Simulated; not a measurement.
# N4La4, r2SCAN: a self-consistent calculation at fixed positions

Program: an electronic-structure code (development build), plane waves with its own PAW datasets. The cell is a known structure type with other elements put in, at an estimated volume. It was generated, and needn't be a real material.

## Input

Lengths are in Å, energies in eV and positions fractional. Keys for the starting density, mixing and convergence are left out.

```yaml
crystal:
  lattice:
    - [0.0, 3.843555, 0.0]
    - [6.789985, -1.921778, 0.0]
    - [0.557303, 0.0, -6.759789]
  atoms:
    - { symbol: "N", position: [0.0221, 0.0442, 0.9167] }
    - { symbol: "N", position: [0.9779, 0.9558, 0.0833] }
    - { symbol: La, position: [0.3559, 0.7118, 0.908] }
    - { symbol: La, position: [0.6441, 0.2882, 0.092] }
    - { symbol: "N", position: [0.2441, 0.4882, 0.2514] }
    - { symbol: "N", position: [0.7559, 0.5118, 0.7486] }
    - { symbol: La, position: [0.154, 0.308, 0.6074] }
    - { symbol: La, position: [0.846, 0.692, 0.3926] }
kpoints:
  mp_grid: { grid: [5, 3, 3], shift: [0.5, 0.0, 0.5] }
magnetization:
  spin_polarized: false
scf:
  occupations: { method: fermi_dirac, width: 0.0548 }
  lower_state_search: "off"
hamiltonian:
  pseudopotentials: { kind: paw }
  xc: r2scan
total_charge: 1
basis:
  ecutwfc: 500
```

## Result

- Free energy: -26617.5336 eV per cell, -3327.1917 eV per atom (its zero depends on the PAW datasets)
- Energy extrapolated to zero smearing: -26617.4973 eV per cell
- Valence electrons: 63
- k-points at the start of the run: 23
- Spin: not polarised

Electrons near each atom are the smooth valence density's integral over a sphere (radii in Å: N 1.02, La 1.40). The spheres may overlap, only waves up to 11 Å⁻¹ are summed, and the values aren't ionic charges.

| Atom | Electrons |
|---|---|
| N 1 | 5.33 |
| N 2 | 5.33 |
| La 3 | 8.15 |
| La 4 | 8.15 |
| N 5 | 4.73 |
| N 6 | 4.73 |
| La 7 | 8.19 |
| La 8 | 8.19 |

Long-wave Fourier components of the smooth valence density, as its integral over the cell times exp(-iG·r), in electrons:

| h k l | d, Å | Re | Im |
|---|---|---|---|
| 0 1 0 | 6.767 | -11.0 | 0.00 |
| 0 0 1 | 6.760 | 9.01 | 0.00 |
| 0 1 1 | 4.992 | 9.88 | 0.00 |
| 0 1 -1 | 4.597 | 6.86 | 0.00 |
| 1 0 0 | 3.697 | 7.47 | 0.00 |
| 1 -1 0 | 3.697 | 7.47 | 0.00 |
| 0 2 0 | 3.384 | -1.77 | 0.00 |
| 0 0 2 | 3.380 | 1.50 | 0.00 |
| 1 0 1 | 3.275 | -1.14 | 0.00 |
| 1 -1 -1 | 3.275 | -1.14 | 0.00 |
| 1 -1 1 | 3.214 | -4.07 | 0.00 |
| 1 0 -1 | 3.214 | -4.07 | 0.00 |
| 0 2 1 | 3.130 | 5.02 | 0.00 |
| 0 1 2 | 3.128 | -4.82 | 0.00 |

This state isn't known to be the ground state.
